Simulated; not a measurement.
# Ag4S6Ge2, a composed functional: a self-consistent calculation at fixed positions

Program: an electronic-structure code (development build), plane waves with its own PAW datasets. The cell is strained, with displaced atoms. It was generated, and needn't be a real material.

## Input

Lengths are in Å, energies in eV and positions fractional. Keys for the starting density, mixing and convergence are left out.

```yaml
crystal:
  lattice:
    - [5.763838, 3.467316, -0.016494]
    - [5.767518, -3.473446, 0.000842]
    - [0.008422, 0.015536, -6.230109]
  atoms:
    - { symbol: Ag, position: [0.024286, 0.312518, 0.045593] }
    - { symbol: Ag, position: [0.05116, 0.680322, 0.529074] }
    - { symbol: Ag, position: [0.693956, 0.005507, 0.037123] }
    - { symbol: Ag, position: [0.314709, 0.997685, 0.516625] }
    - { symbol: S, position: [0.336414, 0.662581, 0.661358] }
    - { symbol: S, position: [0.664798, 0.319001, 0.175208] }
    - { symbol: S, position: [0.939635, 0.32069, 0.601247] }
    - { symbol: S, position: [0.046783, 0.677866, 0.092121] }
    - { symbol: S, position: [0.690933, 0.023431, 0.595184] }
    - { symbol: S, position: [0.316465, 0.944319, 0.110057] }
    - { symbol: Ge, position: [0.373287, 0.602211, 0.058664] }
    - { symbol: Ge, position: [0.612492, 0.394472, 0.528053] }
kpoints:
  mp_grid: { grid: [3, 3, 3], shift: [0.0, 0.0, 0.5] }
magnetization:
  spin_polarized: false
scf:
  occupations: { method: fermi_dirac }
  lower_state_search: "off"
hamiltonian:
  pseudopotentials: { kind: paw }
  xc:
    exchange: { pbe: { weight: 1.0, kappa: 0.58, mu: 0.2169 } }
    correlation: lyp
basis:
  ecutwfc: 420
```

## Result

- Free energy: -44298.8294 eV per cell, -3691.5691 eV per atom (its zero depends on the PAW datasets)
- Energy extrapolated to zero smearing: -44298.8276 eV per cell
- Valence electrons: 140
- k-points at the start of the run: 14
- Spin: not polarised

Electrons near each atom are the smooth valence density's integral over a sphere (radii in Å: Ag 1.40, S 1.32, Ge 1.40). The spheres may overlap, only waves up to 11 Å⁻¹ are summed, and the values aren't ionic charges.

| Atom | Electrons |
|---|---|
| Ag 1 | 18.08 |
| Ag 2 | 18.37 |
| Ag 3 | 18.19 |
| Ag 4 | 18.12 |
| S 5 | 6.00 |
| S 6 | 5.73 |
| S 7 | 5.51 |
| S 8 | 5.64 |
| S 9 | 5.34 |
| S 10 | 5.49 |
| Ge 11 | 13.64 |
| Ge 12 | 13.67 |

Long-wave Fourier components of the smooth valence density, as the integral over the cell of the density times exp(-iG·r), in electrons:

| h k l | d, Å | Re | Im |
|---|---|---|---|
| 0 0 1 | 6.230 | -1.99 | -6.46 |
| 0 1 0 | 5.949 | 1.28 | -0.20 |
| 1 0 0 | 5.944 | 2.74 | -7.87 |
| 1 1 0 | 5.766 | 9.02 | 4.38 |
| 1 0 1 | 4.313 | 3.26 | 11.6 |
| 0 1 -1 | 4.309 | 4.32 | -10.4 |
| 0 1 1 | 4.296 | -3.11 | -11.0 |
| 1 0 -1 | 4.288 | 1.86 | 10.3 |
| 1 1 1 | 4.237 | -6.28 | 3.29 |
| 1 1 -1 | 4.226 | -4.69 | 3.07 |
| 1 -1 0 | 3.470 | -32.4 | 4.31 |
| 1 2 0 | 3.364 | -52.9 | 2.70 |
| 2 1 0 | 3.361 | -46.7 | 2.48 |
| 0 0 2 | 3.115 | 64.3 | -45.5 |

This state isn't known to be the ground state.
